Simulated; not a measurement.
# DyRu2Si2, PBE: a self-consistent calculation at fixed positions

Program: an electronic-structure code (development build), plane waves with its own PAW datasets. The cell matches entry 1527149 of the Crystallography Open Database, at 0.974 times its volume per atom.

## Input

Lengths are in Å, energies in eV and positions fractional. Keys for the starting density, mixing and convergence are left out.

```yaml
crystal:
  lattice:
    - [-2.04707957, 2.04707957, 4.65808472]
    - [2.04707957, -2.04707957, 4.65808472]
    - [2.04707957, 2.04707957, -4.65808472]
  atoms:
    - { symbol: Dy, position: [0.0, 0.0, 0.0], spin: -2.14 }
    - { symbol: Ru, position: [0.75, 0.25, 0.5], spin: -0.09 }
    - { symbol: Ru, position: [0.25, 0.75, 0.5], spin: 0.09 }
    - { symbol: Si, position: [0.354, 0.354, 0.0], spin: 0.6 }
    - { symbol: Si, position: [0.646, 0.646, 0.0], spin: 0.6 }
kpoints:
  mp_grid: { grid: [5, 5, 6], shift: [0.0, 0.0, 0.0] }
magnetization:
  spin_polarized: true
scf:
  occupations: { method: gaussian, width: 0.1081 }
hamiltonian:
  pseudopotentials: { kind: paw }
  xc: pbe
basis:
  ecutwfc: 420
```

## Result

- Free energy: -23637.9440 eV per cell, -4727.5888 eV per atom (its zero depends on the PAW datasets)
- Valence electrons: 60
- Spin: collinear
- Total spin moment of the cell: about -4.8 μB

Electrons near each atom are the smooth valence density's integral over a sphere (radii in Å: Dy 1.40, Ru 1.40, Si 1.40). The spheres may overlap, only waves up to 11 Å⁻¹ are summed, and the values aren't ionic charges. The spin moments are the program's own, from other spheres that don't overlap.

| Atom | Electrons | Spin moment, μB |
|---|---|---|
| Dy 1 | 17.83 | -4.72 |
| Ru 2 | 15.82 | -0.02 |
| Ru 3 | 15.82 | -0.02 |
| Si 4 | 4.38 | 0.00 |
| Si 5 | 4.38 | 0.00 |

Long-wave Fourier components of the smooth valence density, as its integral over the cell times exp(-iG·r), in electrons:

| h k l | d, Å | Re | Im |
|---|---|---|---|
| 1 1 -1 | 4.658 | -11.1 | 0.00 |
| 1 0 -1 | 3.748 | 12.3 | 0.00 |
| 0 1 0 | 3.748 | 12.3 | 0.00 |
| 0 1 -1 | 3.748 | 12.3 | 0.00 |
| 1 0 0 | 3.748 | 12.3 | 0.00 |
| 0 0 1 | 2.895 | -4.57 | 0.00 |
| 1 -1 0 | 2.895 | -4.57 | 0.00 |
| 2 1 -2 | 2.474 | 11.8 | 0.00 |
| 1 2 -2 | 2.474 | 11.8 | 0.00 |
| 1 2 -1 | 2.474 | 11.8 | 0.00 |
| 2 1 -1 | 2.474 | 11.8 | 0.00 |
| 0 2 -1 | 2.459 | 26.0 | 0.00 |
| 1 1 0 | 2.459 | 26.0 | 0.00 |
| 1 1 -2 | 2.459 | 26.0 | 0.00 |

This state isn't known to be the ground state. An open f shell has many self-consistent states, and a run often ends in a higher one.
